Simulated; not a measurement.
# TlO2H4, r2SCAN: a self-consistent calculation at fixed positions

Program: an electronic-structure code (development build), plane waves with its own PAW datasets. The system is an isolated atom, molecule or cluster in a periodic box.

## Input

Lengths are in Å, energies in eV and positions fractional. Keys for the starting density, mixing and convergence are left out.

```yaml
crystal:
  lattice:
    - [12.411629, 0.0, 0.0]
    - [0.0, 16.108379, 0.0]
    - [0.0, 0.0, 12.958387]
  atoms:
    - { symbol: Tl, position: [0.498976812, 0.5018102, 0.5018423] }
    - { symbol: O, position: [0.496715176, 0.618226499, 0.532395909] }
    - { symbol: H, position: [0.539731695, 0.647823779, 0.575172764] }
    - { symbol: H, position: [0.443541761, 0.658247702, 0.500933078] }
    - { symbol: O, position: [0.50353563, 0.383290285, 0.471346857] }
    - { symbol: H, position: [0.556458239, 0.341752298, 0.497605461] }
    - { symbol: H, position: [0.457564617, 0.353452878, 0.424827236] }
kpoints:
  mp_grid: { grid: [1, 1, 1], shift: [0.0, 0.0, 0.0] }
magnetization:
  spin_polarized: true
scf:
  occupations: { method: fermi_dirac }
hamiltonian:
  pseudopotentials: { kind: paw }
  xc: r2scan
basis:
  ecutwfc: 500
```

## Result

- Free energy: -12652.5118 eV per cell, -1807.5017 eV per atom (its zero depends on the PAW datasets)
- Energy extrapolated to zero smearing: -12652.5048 eV per cell
- Valence electrons: 29
- k-points at the start of the run: 1
- Spin: collinear, with every site's spin moment under 0.01 μB

Electrons near each atom are the smooth valence density's integral over a sphere (radii in Å: Tl 1.40, O 0.95, H 0.66). The spheres may overlap, only waves up to 11 Å⁻¹ are summed, and the values aren't ionic charges.

| Atom | Electrons |
|---|---|
| Tl 1 | 11.75 |
| O 2 | 6.15 |
| H 3 | 1.22 |
| H 4 | 0.94 |
| O 5 | 6.09 |
| H 6 | 0.97 |
| H 7 | 1.06 |

Long-wave Fourier components of the smooth valence density, as its integral over the cell times exp(-iG·r), in electrons:

| h k l | d, Å | Re | Im |
|---|---|---|---|
| 0 1 0 | 16.108 | -23.9 | 0.18 |
| 0 0 1 | 12.958 | -27.6 | 0.28 |
| 1 0 0 | 12.412 | -27.8 | -0.08 |
| 0 1 1 | 10.097 | 20.7 | -0.39 |
| 0 1 -1 | 10.097 | 24.9 | 0.08 |
| 1 1 0 | 9.832 | 23.2 | -0.09 |
| 1 -1 0 | 9.832 | 22.5 | 0.25 |
| 1 0 1 | 8.963 | 26.3 | -0.19 |
| 1 0 -1 | 8.963 | 26.8 | 0.35 |
| 0 2 0 | 8.054 | 12.1 | -0.26 |
| 1 1 1 | 7.832 | -20.0 | 0.29 |
| 1 1 -1 | 7.832 | -24.4 | -0.15 |
| 1 -1 1 | 7.832 | -23.4 | 0.00 |
| 1 -1 -1 | 7.832 | -19.7 | -0.45 |

This state isn't known to be the ground state.
